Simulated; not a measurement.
# LaSi4, PBEsol: a self-consistent calculation at fixed positions

Program: an electronic-structure code (development build), plane waves with its own PAW datasets. The cell is a known structure type with other elements put in, at an estimated volume. It was generated, and needn't be a real material.

## Input

Lengths are in Å, energies in eV and positions fractional. Keys for the starting density, mixing and convergence are left out.

```yaml
crystal:
  lattice:
    - [0.0, 4.35214, 0.0]
    - [4.35214, 0.0, 0.0]
    - [2.17607, 2.17607, -5.250086]
  atoms:
    - { symbol: La, position: [0.0, 0.0, 0.0] }
    - { symbol: Si, position: [0.75, 0.25, 0.5] }
    - { symbol: Si, position: [0.25, 0.75, 0.5] }
    - { symbol: Si, position: [0.38299, 0.38299, 0.23402] }
    - { symbol: Si, position: [0.61701, 0.61701, 0.76598] }
kpoints:
  mp_grid: { grid: [5, 5, 4], shift: [0.0, 0.0, 0.0] }
magnetization:
  spin_polarized: false
scf:
  occupations: { method: fermi_dirac }
  lower_state_search: "off"
hamiltonian:
  pseudopotentials: { kind: paw }
  xc: pbesol
basis:
  ecutwfc: 420
```

## Result

- Free energy: -8648.2445 eV per cell, -1729.6489 eV per atom (its zero depends on the PAW datasets)
- Energy extrapolated to zero smearing: -8648.1916 eV per cell
- Valence electrons: 27
- k-points at the start of the run: 33
- Spin: not polarised

Electrons near each atom are the smooth valence density's integral over a sphere (radii in Å: La 1.40, Si 1.40). The spheres may overlap, only waves up to 11 Å⁻¹ are summed, and the values aren't ionic charges.

| Atom | Electrons |
|---|---|
| La 1 | 8.21 |
| Si 2 | 3.23 |
| Si 3 | 3.23 |
| Si 4 | 3.38 |
| Si 5 | 3.38 |

Long-wave Fourier components of the smooth valence density, as its integral over the cell times exp(-iG·r), in electrons:

| h k l | d, Å | Re | Im |
|---|---|---|---|
| 0 0 1 | 5.250 | 2.83 | 0.00 |
| 0 1 0 | 4.021 | 3.05 | 0.00 |
| 0 1 1 | 4.021 | 3.05 | 0.00 |
| 1 0 0 | 4.021 | 3.05 | 0.00 |
| 1 0 1 | 4.021 | 3.05 | 0.00 |
| 1 1 1 | 3.077 | 4.15 | 0.00 |
| 1 -1 0 | 3.077 | 4.15 | 0.00 |
| 0 1 2 | 2.728 | 4.20 | 0.00 |
| 0 1 -1 | 2.728 | 4.20 | 0.00 |
| 1 0 2 | 2.728 | 4.20 | 0.00 |
| 1 0 -1 | 2.728 | 4.20 | 0.00 |
| 1 1 0 | 2.655 | 4.60 | 0.00 |
| 1 1 2 | 2.655 | 4.59 | 0.00 |
| 1 -1 1 | 2.655 | 4.60 | 0.00 |

This state isn't known to be the ground state.
